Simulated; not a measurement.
# ReBr6K2, PBE: a self-consistent calculation at fixed positions

Program: an electronic-structure code (development build), plane waves with its own PAW datasets. The cell matches entry 4124686 of the Crystallography Open Database, at 0.983 times its volume per atom.

## Input

Lengths are in Å, energies in eV and positions fractional. Keys for the starting density, mixing and convergence are left out.

```yaml
crystal:
  lattice:
    - [0.0, 5.193319, 5.193319]
    - [5.193319, 0.0, 5.193319]
    - [5.193319, 5.193319, 0.0]
  atoms:
    - { symbol: Re, position: [0.0, 0.0, 0.0] }
    - { symbol: Br, position: [0.761, 0.239, 0.239] }
    - { symbol: Br, position: [0.239, 0.761, 0.239] }
    - { symbol: Br, position: [0.239, 0.761, 0.761] }
    - { symbol: Br, position: [0.761, 0.239, 0.761] }
    - { symbol: Br, position: [0.239, 0.239, 0.761] }
    - { symbol: Br, position: [0.761, 0.761, 0.239] }
    - { symbol: K, position: [0.25, 0.25, 0.25] }
    - { symbol: K, position: [0.75, 0.75, 0.75] }
kpoints:
  mp_grid: { grid: [3, 3, 3], shift: [0.0, 0.0, 0.0] }
magnetization:
  spin_polarized: false
scf:
  occupations: { method: fermi_dirac }
  lower_state_search: "off"
hamiltonian:
  pseudopotentials: { kind: paw }
  xc: pbe
basis:
  ecutwfc: 420
```

## Result

- Free energy: -30650.9841 eV per cell, -3405.6649 eV per atom (its zero depends on the PAW datasets)
- Energy extrapolated to zero smearing: -30650.8460 eV per cell
- Valence electrons: 75
- k-points at the start of the run: 4
- Spin: not polarised

Electrons near each atom are the smooth valence density's integral over a sphere (radii in Å: Re 1.40, Br 1.40, K 1.40). The spheres may overlap, only waves up to 11 Å⁻¹ are summed, and the values aren't ionic charges.

| Atom | Electrons |
|---|---|
| Re 1 | 13.61 |
| Br 2 | 6.13 |
| Br 3 | 6.13 |
| Br 4 | 6.13 |
| Br 5 | 6.13 |
| Br 6 | 6.13 |
| Br 7 | 6.13 |
| K 8 | 7.78 |
| K 9 | 7.78 |

Long-wave Fourier components of the smooth valence density, as its integral over the cell times exp(-iG·r), in electrons:

| h k l | d, Å | Re | Im |
|---|---|---|---|
| 0 0 1 | 5.997 | 14.9 | 0.00 |
| 0 1 0 | 5.997 | 14.9 | 0.00 |
| 1 0 0 | 5.997 | 14.9 | 0.00 |
| 1 1 1 | 5.997 | 14.9 | 0.00 |
| 0 1 1 | 5.193 | 8.43 | 0.00 |
| 1 0 1 | 5.193 | 8.43 | 0.00 |
| 1 1 0 | 5.193 | 8.43 | 0.00 |
| 0 1 -1 | 3.672 | 13.7 | 0.00 |
| 1 0 -1 | 3.672 | 13.7 | 0.00 |
| 1 1 2 | 3.672 | 13.7 | 0.00 |
| 1 2 1 | 3.672 | 13.7 | 0.00 |
| 1 -1 0 | 3.672 | 13.7 | 0.00 |
| 2 1 1 | 3.672 | 13.7 | 0.00 |
| 0 1 2 | 3.132 | 8.09 | 0.00 |

This state isn't known to be the ground state.
